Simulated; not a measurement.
# Sr2Co2O6, r2SCAN: a self-consistent calculation at fixed positions

Program: an electronic-structure code (development build), plane waves with its own PAW datasets. The cell is strained, with displaced atoms. It was generated, and needn't be a real material.

## Input

Lengths are in Å, energies in eV and positions fractional. Keys for the starting density, mixing and convergence are left out.

```yaml
crystal:
  lattice:
    - [7.883128, 0.093591, 0.243466]
    - [0.046795, 3.862769, 0.091252]
    - [0.121733, 0.091252, 3.861507]
  atoms:
    - { symbol: Sr, position: [0.979082, 0.997595, 0.978389], spin: 0.0 }
    - { symbol: Sr, position: [0.506049, 0.009241, 0.999197], spin: 0.0 }
    - { symbol: Co, position: [0.257571, 0.505894, 0.477671], spin: 3.0 }
    - { symbol: Co, position: [0.750449, 0.484761, 0.517562], spin: 3.0 }
    - { symbol: O, position: [0.23569, 0.543505, 0.011618], spin: 0.0 }
    - { symbol: O, position: [0.747777, 0.498057, 0.005429], spin: 0.0 }
    - { symbol: O, position: [0.991076, 0.474754, 0.491738], spin: 0.0 }
    - { symbol: O, position: [0.519139, 0.50408, 0.473607], spin: 0.0 }
    - { symbol: O, position: [0.245343, 0.04276, 0.507067], spin: 0.0 }
    - { symbol: O, position: [0.733128, 0.015978, 0.474018], spin: 0.0 }
kpoints:
  mp_grid: { grid: [3, 5, 5], shift: [0.5, 0.5, 0.5] }
magnetization:
  spin_polarized: true
scf:
  occupations: { method: fermi_dirac }
hamiltonian:
  pseudopotentials: { kind: paw }
  xc: r2scan
basis:
  ecutwfc: 500
```

## Result

- Free energy: -20787.8077 eV per cell, -2078.7808 eV per atom (its zero depends on the PAW datasets)
- Energy extrapolated to zero smearing: -20787.7274 eV per cell
- Valence electrons: 90
- k-points at the start of the run: 38
- Spin: collinear
- Total spin moment of the cell: about 6.1 μB

Electrons near each atom are the smooth valence density's integral over a sphere (radii in Å: Sr 1.40, Co 1.39, O 0.95). The spheres may overlap, only waves up to 11 Å⁻¹ are summed, and the values aren't ionic charges. The spin moments are the program's own, from other spheres that don't overlap.

| Atom | Electrons | Spin moment, μB |
|---|---|---|
| Sr 1 | 8.05 | 0.00 |
| Sr 2 | 8.05 | 0.00 |
| Co 3 | 17.26 | 2.35 |
| Co 4 | 17.72 | 2.09 |
| O 5 | 5.65 | 0.26 |
| O 6 | 5.69 | 0.12 |
| O 7 | 5.65 | 0.20 |
| O 8 | 5.68 | 0.21 |
| O 9 | 5.66 | 0.28 |
| O 10 | 5.69 | 0.10 |

Long-wave Fourier components of the smooth valence density, as the integral over the cell of the density times exp(-iG·r), in electrons:

| h k l | d, Å | Re | Im |
|---|---|---|---|
| 1 0 0 | 7.870 | -0.74 | 2.53 |
| 2 0 0 | 3.935 | -25.8 | -0.57 |
| 0 1 0 | 3.859 | -25.4 | -2.30 |
| 0 0 1 | 3.853 | -25.2 | -1.82 |
| 1 0 1 | 3.548 | -1.32 | 1.57 |
| 1 1 0 | 3.495 | 2.17 | -0.34 |
| 1 -1 0 | 3.435 | -2.48 | 0.46 |
| 1 0 -1 | 3.379 | 3.59 | -1.26 |
| 2 0 1 | 2.842 | 23.2 | 1.35 |
| 0 1 1 | 2.792 | 23.8 | 5.58 |
| 2 1 0 | 2.786 | 23.6 | 0.27 |
| 2 -1 0 | 2.726 | 23.0 | -0.63 |
| 1 1 1 | 2.683 | 3.50 | 2.21 |
| 2 0 -1 | 2.672 | 22.8 | -0.61 |

This state isn't known to be the ground state.
